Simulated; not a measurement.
# Fe2As2, LDA: a self-consistent calculation at fixed positions

Program: an electronic-structure code (development build), plane waves with its own PAW datasets. The cell is a known structure type with other elements put in, at an estimated volume. It was generated, and needn't be a real material.

## Input

Lengths are in Å, energies in eV and positions fractional. Keys for the starting density, mixing and convergence are left out.

```yaml
crystal:
  lattice:
    - [5.20024691, 2.60012345, 2.60012345]
    - [2.60012345, 5.20024691, 2.60012345]
    - [2.60012345, 2.60012345, 5.20024691]
  atoms:
    - { symbol: Fe, position: [0.0, 0.0, 0.0], spin: 5.0 }
    - { symbol: Fe, position: [0.5, 0.5, 0.5], spin: 5.0 }
    - { symbol: As, position: [0.25, 0.25, 0.25] }
    - { symbol: As, position: [0.75, 0.75, 0.75] }
kpoints:
  mp_grid: { grid: [6, 6, 6], shift: [0.5, 0.5, 0.5] }
magnetization:
  spin_polarized: true
scf:
  occupations: { method: fermi_dirac }
hamiltonian:
  pseudopotentials: { kind: paw }
  xc: lda
basis:
  ecutwfc: 420
```

## Result

- Free energy: -18385.5748 eV per cell, -4596.3937 eV per atom (its zero depends on the PAW datasets)
- Energy extrapolated to zero smearing: -18385.4614 eV per cell
- Valence electrons: 62
- k-points at the start of the run: 28
- Spin: collinear
- Total spin moment of the cell: about 5.2 μB

Electrons near each atom are the smooth valence density's integral over a sphere (radii in Å: Fe 1.40, As 1.40). The spheres may overlap, only waves up to 11 Å⁻¹ are summed, and the values aren't ionic charges. The spin moments are the program's own, from other spheres that don't overlap.

| Atom | Electrons | Spin moment, μB |
|---|---|---|
| Fe 1 | 15.37 | 2.58 |
| Fe 2 | 15.37 | 2.58 |
| As 3 | 14.05 | -0.04 |
| As 4 | 14.05 | -0.04 |

Long-wave Fourier components of the smooth valence density, as its integral over the cell times exp(-iG·r), in electrons:

| h k l | d, Å | Re | Im |
|---|---|---|---|
| 1 0 1 | 3.002 | 2.69 | 0.00 |
| 1 1 0 | 3.002 | 2.69 | 0.00 |
| 0 1 1 | 3.002 | 2.69 | 0.00 |
| 2 2 2 | 3.002 | 2.70 | 0.00 |
| 1 1 2 | 2.600 | 38.8 | 0.00 |
| 1 2 1 | 2.600 | 38.8 | 0.00 |
| 2 1 1 | 2.600 | 38.8 | 0.00 |
| 0 1 -1 | 1.839 | 28.5 | 0.00 |
| 1 0 -1 | 1.839 | 28.5 | 0.00 |
| 1 -1 0 | 1.839 | 28.5 | 0.00 |
| 3 2 3 | 1.839 | 28.5 | 0.00 |
| 3 3 2 | 1.839 | 28.5 | 0.00 |
| 2 3 3 | 1.839 | 28.5 | 0.00 |
| 0 0 2 | 1.568 | 1.94 | 0.00 |

This state isn't known to be the ground state.
